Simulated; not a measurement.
# RuYBa2O6, LDA +U with spin-orbit coupling: a self-consistent calculation at fixed positions

Program: an electronic-structure code (development build), plane waves with its own PAW datasets. The cell is a known structure type with other elements put in, at an estimated volume. It was generated, and needn't be a real material.

## Input

Lengths are in Å, energies in eV and positions fractional. Keys for the starting density, mixing and convergence are left out.

```yaml
crystal:
  lattice:
    - [0.0, 4.2151795, 4.2151795]
    - [4.2151795, 0.0, 4.2151795]
    - [4.2151795, 4.2151795, 0.0]
  atoms:
    - { symbol: Ru, position: [0.0, 0.0, 0.0] }
    - { symbol: "Y", position: [0.5, 0.5, 0.5] }
    - { symbol: Ba, position: [0.25, 0.25, 0.25] }
    - { symbol: Ba, position: [0.75, 0.75, 0.75] }
    - { symbol: O, position: [0.76452017, 0.23547983, 0.23547983] }
    - { symbol: O, position: [0.23547983, 0.76452017, 0.76452017] }
    - { symbol: O, position: [0.23547983, 0.76452017, 0.23547983] }
    - { symbol: O, position: [0.76452017, 0.23547983, 0.76452017] }
    - { symbol: O, position: [0.23547983, 0.23547983, 0.76452017] }
    - { symbol: O, position: [0.76452017, 0.76452017, 0.23547983] }
kpoints:
  mp_grid: { grid: [4, 4, 4], shift: [0.0, 0.0, 0.0] }
magnetization:
  noncollinear: true
  spin_orbit: true
scf:
  occupations: { method: gaussian, width: 0.0452 }
hamiltonian:
  pseudopotentials: { kind: paw_fr }
  xc: lda
  hubbard:
    projectors: all-electron-ortho-atomic
    sites: [{ species: Ru, l: d, u_eff: 2.99 }]
basis:
  ecutwfc: 420
```

## Result

- Free energy: -24413.0245 eV per cell, -2441.3025 eV per atom (its zero depends on the PAW datasets)
- Energy extrapolated to zero smearing: -24413.0212 eV per cell
- Valence electrons: 83
- k-points at the start of the run: 8
- Spin: spinor wavefunctions, with every site's spin moment under 0.01 μB

Electrons near each atom are the smooth valence density's integral over a sphere (radii in Å: Ru 1.40, Y 1.40, Ba 1.40, O 0.95). The spheres may overlap, only waves up to 11 Å⁻¹ are summed, and the values aren't ionic charges.

| Atom | Electrons |
|---|---|
| Ru 1 | 15.69 |
| Y 2 | 9.20 |
| Ba 3 | 7.34 |
| Ba 4 | 7.34 |
| O 5 | 5.63 |
| O 6 | 5.63 |
| O 7 | 5.63 |
| O 8 | 5.63 |
| O 9 | 5.63 |
| O 10 | 5.63 |

Eigenvalues of the Hubbard occupation matrices (spin and orbital together):

- Ru 1 4d: 0.44 0.44 0.46 0.46 0.46 0.46 0.88 0.88 0.88 0.88

Long-wave Fourier components of the smooth valence density, as its integral over the cell times exp(-iG·r), in electrons:

| h k l | d, Å | Re | Im |
|---|---|---|---|
| 0 0 1 | 4.867 | 7.81 | 0.00 |
| 0 1 0 | 4.867 | 7.81 | 0.00 |
| 1 0 0 | 4.867 | 7.81 | 0.00 |
| 1 1 1 | 4.867 | 7.81 | 0.00 |
| 0 1 1 | 4.215 | 18.7 | 0.00 |
| 1 0 1 | 4.215 | 18.7 | 0.00 |
| 1 1 0 | 4.215 | 18.7 | 0.00 |
| 0 1 -1 | 2.981 | 12.7 | 0.00 |
| 1 0 -1 | 2.981 | 12.7 | 0.00 |
| 1 1 2 | 2.981 | 12.7 | 0.00 |
| 1 2 1 | 2.981 | 12.7 | 0.00 |
| 1 -1 0 | 2.981 | 12.7 | 0.00 |
| 2 1 1 | 2.981 | 12.7 | 0.00 |
| 0 1 2 | 2.542 | 2.97 | 0.00 |

A later search on this cell and these settings reached a state 57 meV per atom lower, so the state above isn't the ground state.
